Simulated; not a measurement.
# PLiS4Zn, a composed functional: a self-consistent calculation at fixed positions

Program: an electronic-structure code (development build), plane waves with its own PAW datasets. The cell is strained, with displaced atoms. It was generated, and needn't be a real material.

## Input

Lengths are in Å, energies in eV and positions fractional. Keys for the starting density, mixing and convergence are left out.

```yaml
crystal:
  lattice:
    - [-0.007154, 5.624802, 0.008786]
    - [5.63531, -0.007154, -0.002618]
    - [2.816111, 2.802, -4.370925]
  atoms:
    - { symbol: P, position: [0.733831, 0.253556, 0.469464] }
    - { symbol: Li, position: [0.527374, 0.510749, 0.971528] }
    - { symbol: S, position: [0.4161, 0.9506, 0.725972] }
    - { symbol: S, position: [0.103878, 0.146176, 0.232897] }
    - { symbol: S, position: [0.865961, 0.332741, 0.755591] }
    - { symbol: S, position: [0.649868, 0.575761, 0.255604] }
    - { symbol: Zn, position: [0.009213, 0.009054, 0.993943] }
kpoints:
  mp_grid: { grid: [4, 4, 4], shift: [0.0, 0.5, 0.0] }
magnetization:
  spin_polarized: false
scf:
  occupations: { method: fermi_dirac, width: 0.0759 }
  lower_state_search: "off"
hamiltonian:
  pseudopotentials: { kind: paw }
  xc: { exchange: r2scan, correlation: pbe }
basis:
  ecutwfc: 500
```

## Result

- Free energy: -7916.9794 eV per cell, -1130.9971 eV per atom (its zero depends on the PAW datasets)
- Energy extrapolated to zero smearing: -7916.9794 eV per cell
- Valence electrons: 44
- k-points at the start of the run: 32
- Spin: not polarised

Electrons near each atom are the smooth valence density's integral over a sphere (radii in Å: P 1.39, Li 1.40, S 1.32, Zn 1.40). The spheres may overlap, only waves up to 11 Å⁻¹ are summed, and the values aren't ionic charges.

| Atom | Electrons |
|---|---|
| P 1 | 5.82 |
| Li 2 | 3.08 |
| S 3 | 5.85 |
| S 4 | 5.51 |
| S 5 | 5.45 |
| S 6 | 5.75 |
| Zn 7 | 11.83 |

Long-wave Fourier components of the smooth valence density, as the integral over the cell of the density times exp(-iG·r), in electrons:

| h k l | d, Å | Re | Im |
|---|---|---|---|
| 0 1 1 | 4.739 | 8.03 | 4.88 |
| 1 0 0 | 4.738 | 7.56 | 4.81 |
| 0 1 0 | 4.735 | 8.42 | -7.50 |
| 1 0 1 | 4.724 | 9.55 | -4.73 |
| 0 0 1 | 4.374 | 8.93 | 0.28 |
| 1 -1 0 | 3.986 | 8.69 | -1.31 |
| 1 1 1 | 3.976 | 8.43 | -3.45 |
| 1 -1 -1 | 2.950 | 12.7 | 9.11 |
| 1 1 0 | 2.944 | 11.0 | -10.6 |
| 1 -1 1 | 2.942 | 11.6 | -8.52 |
| 1 1 2 | 2.940 | 11.2 | 10.5 |
| 0 2 1 | 2.818 | 3.37 | -0.72 |
| 2 0 1 | 2.812 | 2.22 | 0.28 |
| 1 0 -1 | 2.592 | 6.54 | -0.25 |

This state isn't known to be the ground state.
